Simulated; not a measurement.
# Na2Tl2, a composed functional: a self-consistent calculation at fixed positions

Program: an electronic-structure code (development build), plane waves with its own PAW datasets. The cell is strained, with displaced atoms. It was generated, and needn't be a real material.

## Input

Lengths are in Å, energies in eV and positions fractional. Keys for the starting density, mixing and convergence are left out.

```yaml
crystal:
  lattice:
    - [-0.130125, 3.771376, 3.76914]
    - [3.74994, 0.003205, 3.63581]
    - [3.798472, 3.686577, -0.045326]
  atoms:
    - { symbol: Na, position: [0.148573, 0.13604, 0.085122] }
    - { symbol: Na, position: [0.837264, 0.891562, 0.905175] }
    - { symbol: Tl, position: [0.343323, 0.349013, 0.40829] }
    - { symbol: Tl, position: [0.641468, 0.665762, 0.605692] }
kpoints:
  mp_grid: { grid: [2, 3, 3], shift: [0, 0, 0] }
magnetization:
  spin_polarized: false
scf:
  occupations: { method: fermi_dirac, width: 0.0171 }
hamiltonian:
  pseudopotentials: { kind: paw }
  xc:
    exchange: pbe
    correlation: pbe
    exx: { coeff: 0.362, omega: 0.287 }
basis:
  ecutwfc: 420
```

## Result

The hybrid ran on the mesh above. Its free energy and density were then corrected to a 4×4×4 mesh, by adding the change that a PBE run showed between the two meshes.

- Free energy: -25871.7944 eV per cell, -6467.9486 eV per atom (its zero depends on the PAW datasets)
- Valence electrons: 44
- k-points at the start of the run: 10
- Spin: not polarised

Electrons near each atom are the smooth valence density's integral over a sphere (radii in Å: Na 1.40, Tl 1.40). The spheres may overlap, only waves up to 11 Å⁻¹ are summed, and the values aren't ionic charges.

| Atom | Electrons |
|---|---|
| Na 1 | 8.28 |
| Na 2 | 8.27 |
| Tl 3 | 11.31 |
| Tl 4 | 11.31 |

Long-wave Fourier components of the smooth valence density, as its integral over the cell times exp(-iG·r), in electrons:

| h k l | d, Å | Re | Im |
|---|---|---|---|
| 1 0 0 | 4.478 | -2.98 | -0.17 |
| 0 0 1 | 4.345 | -2.67 | 1.07 |
| 1 1 1 | 4.280 | 5.43 | -0.54 |
| 0 1 0 | 4.272 | 0.52 | -0.46 |
| 0 1 1 | 3.835 | 2.66 | -0.12 |
| 1 0 1 | 3.726 | 0.63 | 0.03 |
| 1 1 0 | 3.721 | -8.47 | 0.10 |
| 1 0 -1 | 2.736 | 23.4 | 1.25 |
| 1 -1 0 | 2.701 | 24.4 | 2.76 |
| 2 1 1 | 2.664 | -23.7 | -0.47 |
| 1 1 2 | 2.645 | -23.9 | 0.79 |
| 1 2 1 | 2.610 | -23.0 | 2.18 |
| 0 1 -1 | 2.603 | 22.9 | -1.45 |
| 1 -1 -1 | 2.350 | 3.36 | 0.04 |

This state isn't known to be the ground state.
